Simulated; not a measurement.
# Ni2LaSn2, PBE: a self-consistent calculation at fixed positions

Program: an electronic-structure code (development build), plane waves with its own PAW datasets. The cell is a known structure type with other elements put in, then strained and with its atoms displaced. It was generated, and needn't be a real material.

## Input

Lengths are in Å, energies in eV and positions fractional. Keys for the starting density, mixing and convergence are left out.

```yaml
crystal:
  lattice:
    - [-0.113418, 4.475824, 0.001295]
    - [4.296691, -0.113418, 0.043069]
    - [2.040737, 2.179672, -5.266409]
  atoms:
    - { symbol: Ni, position: [0.76585, 0.236178, 0.503346] }
    - { symbol: Ni, position: [0.247528, 0.700846, 0.516918] }
    - { symbol: La, position: [0.982894, 0.01577, 0.005209] }
    - { symbol: Sn, position: [0.337041, 0.353519, 0.260869] }
    - { symbol: Sn, position: [0.634116, 0.593599, 0.770746] }
kpoints:
  mp_grid: { grid: [5, 5, 4], shift: [0.5, 0.0, 0.5] }
magnetization:
  spin_polarized: false
scf:
  occupations: { method: fermi_dirac }
  lower_state_search: "off"
hamiltonian:
  pseudopotentials: { kind: paw }
  xc: pbe
basis:
  ecutwfc: 420
```

## Result

- Free energy: -29979.7862 eV per cell, -5995.9572 eV per atom (its zero depends on the PAW datasets)
- Energy extrapolated to zero smearing: -29979.7265 eV per cell
- Valence electrons: 75
- k-points at the start of the run: 50
- Spin: not polarised

Electrons near each atom are the smooth valence density's integral over a sphere (radii in Å: Ni 1.38, La 1.40, Sn 1.40). The spheres may overlap, only waves up to 11 Å⁻¹ are summed, and the values aren't ionic charges.

| Atom | Electrons |
|---|---|
| Ni 1 | 17.66 |
| Ni 2 | 17.63 |
| La 3 | 8.23 |
| Sn 4 | 12.60 |
| Sn 5 | 12.58 |

Long-wave Fourier components of the smooth valence density, as its integral over the cell times exp(-iG·r), in electrons:

| h k l | d, Å | Re | Im |
|---|---|---|---|
| 0 0 1 | 5.288 | -24.3 | 1.76 |
| 1 0 0 | 4.120 | -4.23 | -0.51 |
| 1 0 1 | 4.116 | -11.1 | 0.66 |
| 0 1 0 | 4.004 | -11.9 | -3.70 |
| 0 1 1 | 3.950 | -6.20 | -1.45 |
| 1 -1 0 | 3.179 | -6.12 | 6.31 |
| 1 1 1 | 3.019 | -7.07 | -0.05 |
| 1 0 -1 | 2.770 | 12.4 | 2.67 |
| 1 0 2 | 2.767 | 10.9 | -0.61 |
| 0 1 -1 | 2.751 | 16.8 | 3.42 |
| 1 -1 1 | 2.741 | 31.1 | -7.75 |
| 1 -1 -1 | 2.709 | 26.4 | -3.84 |
| 0 1 2 | 2.698 | 12.6 | -0.92 |
| 0 0 2 | 2.644 | 14.0 | -0.54 |

This state isn't known to be the ground state.
